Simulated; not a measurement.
# Sc2SiSm2, PBE: a self-consistent calculation at fixed positions

Program: an electronic-structure code (development build), plane waves with its own PAW datasets. The cell is a crystal's, with a point defect. It was generated, and needn't be a real material.

## Input

Lengths are in Å, energies in eV and positions fractional. Keys for the starting density, mixing and convergence are left out.

```yaml
crystal:
  lattice:
    - [0.006183, 4.302929, -0.001926]
    - [4.3198, 0.006183, 0.004961]
    - [2.153921, 2.158078, -7.875118]
  symmetry: { detect: false, time_reversal: true }
  atoms:
    - { symbol: Sc, position: [0.572927, 0.020074, 0.991486] }
    - { symbol: Sc, position: [0.024674, 0.531064, 0.945545] }
    - { symbol: Si, position: [0.801067, 0.89861, 0.237622] }
    - { symbol: Sm, position: [0.333302, 0.317189, 0.322765], spin: 5.0 }
    - { symbol: Sm, position: [0.730712, 0.636651, 0.623972], spin: 5.0 }
kpoints:
  mp_grid: { grid: [4, 4, 3], shift: [0.5, 0.5, 0.5] }
magnetization:
  spin_polarized: true
scf:
  occupations: { method: fermi_dirac }
  lower_state_search: "off"
hamiltonian:
  pseudopotentials: { kind: paw }
  xc: pbe
basis:
  ecutwfc: 420
```

## Result

- Free energy: -21396.5219 eV per cell, -4279.3044 eV per atom (its zero depends on the PAW datasets)
- Energy extrapolated to zero smearing: -21396.2188 eV per cell
- Valence electrons: 58
- k-points at the start of the run: 24
- Spin: collinear
- Total spin moment of the cell: about 13.3 μB

Electrons near each atom are the smooth valence density's integral over a sphere (radii in Å: Sc 1.40, Si 1.40, Sm 1.40). The spheres may overlap, only waves up to 11 Å⁻¹ are summed, and the values aren't ionic charges. The spin moments are the program's own, from other spheres that don't overlap.

| Atom | Electrons | Spin moment, μB |
|---|---|---|
| Sc 1 | 9.64 | 0.15 |
| Sc 2 | 9.49 | 0.30 |
| Si 3 | 3.35 | -0.04 |
| Sm 4 | 13.77 | 5.59 |
| Sm 5 | 13.75 | 5.87 |

Long-wave Fourier components of the smooth valence density, as its integral over the cell times exp(-iG·r), in electrons:

| h k l | d, Å | Re | Im |
|---|---|---|---|
| 0 0 1 | 7.877 | 3.11 | -2.35 |
| 0 1 0 | 4.168 | -10.1 | 0.06 |
| 0 1 1 | 4.163 | -6.42 | -5.96 |
| 1 0 1 | 4.152 | -10.5 | 4.67 |
| 1 0 0 | 4.150 | -5.64 | 5.85 |
| 0 0 2 | 3.938 | 5.00 | 3.14 |
| 0 1 -1 | 3.340 | 19.1 | 3.04 |
| 0 1 2 | 3.332 | 16.1 | 4.24 |
| 1 0 2 | 3.330 | 18.2 | 7.01 |
| 1 0 -1 | 3.327 | 15.6 | -5.94 |
| 1 1 1 | 3.053 | 7.01 | 5.69 |
| 1 -1 0 | 3.044 | 4.87 | -3.33 |
| 1 1 0 | 2.848 | -21.4 | 6.67 |
| 1 1 2 | 2.846 | -19.1 | -2.30 |

This state isn't known to be the ground state. An open f shell has many self-consistent states, and a run often ends in a higher one.
